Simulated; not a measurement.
# SrAuSn3, a composed functional: a self-consistent calculation at fixed positions

Program: an electronic-structure code (development build), plane waves with its own PAW datasets. The cell is a known structure type with other elements put in, then strained and with its atoms displaced. It was generated, and needn't be a real material.

## Input

Lengths are in Å, energies in eV and positions fractional. Keys for the starting density, mixing and convergence are left out.

```yaml
crystal:
  lattice:
    - [-0.021399, 4.844588, -0.008634]
    - [4.863135, -0.021399, 0.010492]
    - [2.409204, 2.421192, -5.365539]
  atoms:
    - { symbol: Sr, position: [0.012629, 0.962026, 0.960387] }
    - { symbol: Au, position: [0.359805, 0.358316, 0.266284] }
    - { symbol: Sn, position: [0.649753, 0.659785, 0.767124] }
    - { symbol: Sn, position: [0.238095, 0.782375, 0.462527] }
    - { symbol: Sn, position: [0.754161, 0.260019, 0.486991] }
kpoints:
  mp_grid: { grid: [4, 4, 4], shift: [0.0, 0.5, 0.0] }
magnetization:
  spin_polarized: false
scf:
  occupations: { method: fermi_dirac }
  lower_state_search: "off"
hamiltonian:
  pseudopotentials: { kind: paw }
  xc: { exchange: { rpbe: 0.13, b88: 0.87 }, correlation: pbe }
basis:
  ecutwfc: 420
```

## Result

- Free energy: -34873.0016 eV per cell, -6974.6003 eV per atom (its zero depends on the PAW datasets)
- Energy extrapolated to zero smearing: -34872.9819 eV per cell
- Valence electrons: 71
- k-points at the start of the run: 32
- Spin: not polarised

Electrons near each atom are the smooth valence density's integral over a sphere (radii in Å: Sr 1.40, Au 1.40, Sn 1.40). The spheres may overlap, only waves up to 11 Å⁻¹ are summed, and the values aren't ionic charges.

| Atom | Electrons |
|---|---|
| Sr 1 | 8.04 |
| Au 2 | 18.06 |
| Sn 3 | 12.49 |
| Sn 4 | 12.44 |
| Sn 5 | 12.42 |

Long-wave Fourier components of the smooth valence density, as its integral over the cell times exp(-iG·r), in electrons:

| h k l | d, Å | Re | Im |
|---|---|---|---|
| 0 0 1 | 5.366 | -15.9 | -6.42 |
| 0 1 0 | 4.437 | -7.34 | -1.36 |
| 0 1 1 | 4.422 | -14.3 | 9.03 |
| 1 0 1 | 4.421 | -16.0 | 6.04 |
| 1 0 0 | 4.410 | -8.26 | -3.52 |
| 1 -1 0 | 3.447 | 9.32 | -4.10 |
| 1 1 1 | 3.417 | 7.65 | -1.70 |
| 1 -1 1 | 2.908 | 18.3 | 1.17 |
| 1 -1 -1 | 2.893 | 19.7 | 1.09 |
| 0 1 -1 | 2.888 | 17.8 | -0.62 |
| 1 1 0 | 2.883 | 14.8 | 2.73 |
| 1 0 2 | 2.883 | 19.0 | 2.68 |
| 1 1 2 | 2.882 | 23.0 | 1.15 |
| 0 1 2 | 2.876 | 13.3 | 2.41 |

This state isn't known to be the ground state.
